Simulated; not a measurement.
# Br4Sb4S4, PBE with spin-orbit coupling: a self-consistent calculation at fixed positions

Program: an electronic-structure code (development build), plane waves with its own PAW datasets. The cell is a known structure type with other elements put in, at an estimated volume. It was generated, and needn't be a real material.

## Input

Lengths are in Å, energies in eV and positions fractional. Keys for the starting density, mixing and convergence are left out.

```yaml
crystal:
  lattice:
    - [6.617755, 0.0, 0.0]
    - [0.0, 6.518818, 0.0]
    - [2.49297, 0.0, 6.130239]
  atoms:
    - { symbol: Br, position: [0.7, 0.015, 0.3] }
    - { symbol: Br, position: [0.3, 0.515, 0.2] }
    - { symbol: Br, position: [0.3, 0.985, 0.7] }
    - { symbol: Br, position: [0.7, 0.485, 0.8] }
    - { symbol: Sb, position: [0.149, 0.131, 0.132] }
    - { symbol: Sb, position: [0.851, 0.631, 0.368] }
    - { symbol: Sb, position: [0.851, 0.869, 0.868] }
    - { symbol: Sb, position: [0.149, 0.369, 0.632] }
    - { symbol: S, position: [0.644, 0.145, 0.667] }
    - { symbol: S, position: [0.356, 0.645, 0.833] }
    - { symbol: S, position: [0.356, 0.855, 0.333] }
    - { symbol: S, position: [0.644, 0.355, 0.167] }
kpoints:
  mp_grid: { grid: [3, 3, 3], shift: [0.0, 0.0, 0.0] }
magnetization:
  noncollinear: true
  spin_orbit: true
scf:
  occupations: { method: fermi_dirac }
hamiltonian:
  pseudopotentials: { kind: paw_fr }
  xc: pbe
basis:
  ecutwfc: 420
```

## Result

- Free energy: -40676.9853 eV per cell, -3389.7488 eV per atom (its zero depends on the PAW datasets)
- Energy extrapolated to zero smearing: -40676.8630 eV per cell
- Valence electrons: 112
- k-points at the start of the run: 10
- Spin: spinor wavefunctions, with every site's spin moment under 0.01 μB

Electrons near each atom are the smooth valence density's integral over a sphere (radii in Å: Br 1.40, Sb 1.40, S 1.32). The spheres may overlap, only waves up to 11 Å⁻¹ are summed, and the values aren't ionic charges.

| Atom | Electrons |
|---|---|
| Br 1 | 6.30 |
| Br 2 | 6.30 |
| Br 3 | 6.30 |
| Br 4 | 6.30 |
| Sb 5 | 12.94 |
| Sb 6 | 12.94 |
| Sb 7 | 12.94 |
| Sb 8 | 12.94 |
| S 9 | 5.29 |
| S 10 | 5.29 |
| S 11 | 5.29 |
| S 12 | 5.29 |

Long-wave Fourier components of the smooth valence density, as the integral over the cell of the density times exp(-iG·r), in electrons:

| h k l | d, Å | Re | Im |
|---|---|---|---|
| 1 0 0 | 6.130 | 11.5 | 0.00 |
| 0 1 1 | 4.466 | 10.3 | 0.00 |
| 0 1 -1 | 4.466 | 10.3 | 0.00 |
| 1 1 0 | 4.466 | -15.0 | 0.00 |
| 1 -1 0 | 4.466 | 15.0 | 0.00 |
| 1 1 1 | 4.199 | 7.72 | 0.00 |
| 1 -1 1 | 4.199 | 7.72 | 0.00 |
| 1 0 2 | 3.280 | -24.3 | 0.00 |
| 0 2 0 | 3.259 | 6.67 | 0.00 |
| 1 1 -1 | 3.214 | 22.0 | 0.00 |
| 1 -1 -1 | 3.214 | 22.0 | 0.00 |
| 0 0 2 | 3.065 | -17.9 | 0.00 |
| 2 0 0 | 3.065 | -22.5 | 0.00 |
| 1 1 2 | 2.930 | -12.9 | 0.00 |

This state isn't known to be the ground state.
